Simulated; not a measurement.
# O11Pb4Te2Mg2, r2SCAN: a self-consistent calculation at fixed positions

Program: an electronic-structure code (development build), plane waves with its own PAW datasets. The cell is a crystal's, with a point defect. It was generated, and needn't be a real material.

## Input

Lengths are in Å, energies in eV and positions fractional. Keys for the starting density, mixing and convergence are left out.

```yaml
crystal:
  lattice:
    - [-4.044876, 8.01776, 4.047637]
    - [3.942983, -0.019274, 3.984291]
    - [4.023256, 4.047843, -0.099546]
  atoms:
    - { symbol: O, position: [0.375176, 0.626827, 0.237273] }
    - { symbol: O, position: [0.872177, 0.101891, 0.291315] }
    - { symbol: O, position: [0.125062, 0.876342, 0.283847] }
    - { symbol: O, position: [0.620926, 0.364456, 0.259313] }
    - { symbol: O, position: [0.128264, 0.874243, 0.72955] }
    - { symbol: O, position: [0.393983, 0.635384, 0.742071] }
    - { symbol: O, position: [0.860675, 0.126997, 0.749724] }
    - { symbol: O, position: [0.1321, 0.407191, 0.746104] }
    - { symbol: O, position: [0.61955, 0.904207, 0.74255] }
    - { symbol: O, position: [0.362058, 0.120668, 0.277602] }
    - { symbol: O, position: [0.870783, 0.599564, 0.24539] }
    - { symbol: Pb, position: [0.119446, 0.401636, 0.243842] }
    - { symbol: Pb, position: [0.634867, 0.883254, 0.238743] }
    - { symbol: Pb, position: [0.374088, 0.119893, 0.751013] }
    - { symbol: Pb, position: [0.873738, 0.607892, 0.760086] }
    - { symbol: Te, position: [0.247289, 0.741571, 0.535198] }
    - { symbol: Te, position: [0.737422, 0.238766, 0.480251] }
    - { symbol: Mg, position: [0.00591, 0.983957, 0.989899] }
    - { symbol: Mg, position: [0.499189, 0.493992, 0.010659] }
kpoints:
  mp_grid: { grid: [2, 4, 4], shift: [0.5, 0.0, 0.0] }
magnetization:
  spin_polarized: false
scf:
  occupations: { method: fermi_dirac, width: 0.0112 }
  lower_state_search: "off"
hamiltonian:
  pseudopotentials: { kind: paw }
  xc: r2scan
total_charge: 1
basis:
  ecutwfc: 500
```

## Result

- Free energy: -71788.1162 eV per cell, -3778.3219 eV per atom (its zero depends on the PAW datasets)
- Energy extrapolated to zero smearing: -71788.1156 eV per cell
- Valence electrons: 173
- k-points at the start of the run: 16
- Spin: not polarised

Electrons near each atom are the smooth valence density's integral over a sphere (radii in Å: O 0.95, Pb 1.40, Te 1.40, Mg 1.40). The spheres may overlap, only waves up to 11 Å⁻¹ are summed, and the values aren't ionic charges.

| Atom | Electrons |
|---|---|
| O 1 | 5.64 |
| O 2 | 5.76 |
| O 3 | 5.69 |
| O 4 | 5.81 |
| O 5 | 5.87 |
| O 6 | 5.69 |
| O 7 | 5.64 |
| O 8 | 5.80 |
| O 9 | 5.77 |
| O 10 | 5.68 |
| O 11 | 5.69 |
| Pb 12 | 11.70 |
| Pb 13 | 11.71 |
| Pb 14 | 11.71 |
| Pb 15 | 11.70 |
| Te 16 | 15.20 |
| Te 17 | 15.21 |
| Mg 18 | 9.33 |
| Mg 19 | 9.73 |

Long-wave Fourier components of the smooth valence density, as its integral over the cell times exp(-iG·r), in electrons:

| h k l | d, Å | Re | Im |
|---|---|---|---|
| 1 0 0 | 9.333 | 2.91 | -3.58 |
| 1 0 1 | 4.909 | 7.68 | 4.11 |
| 0 1 0 | 4.851 | 3.35 | 4.88 |
| 0 1 1 | 4.800 | -10.6 | 6.99 |
| 0 0 1 | 4.742 | -10.1 | -4.15 |
| 2 0 0 | 4.667 | -9.44 | 2.65 |
| 1 -1 0 | 4.617 | -13.2 | 4.06 |
| 1 1 1 | 4.588 | -8.81 | -5.97 |
| 1 1 0 | 4.048 | 16.2 | 5.28 |
| 2 0 1 | 4.033 | 15.4 | 1.92 |
| 1 -1 -1 | 4.007 | 25.8 | 2.95 |
| 1 0 -1 | 3.768 | -7.48 | -2.40 |
| 2 -1 0 | 3.669 | -6.29 | -5.60 |
| 2 1 1 | 3.663 | 3.81 | 4.76 |

This state isn't known to be the ground state.
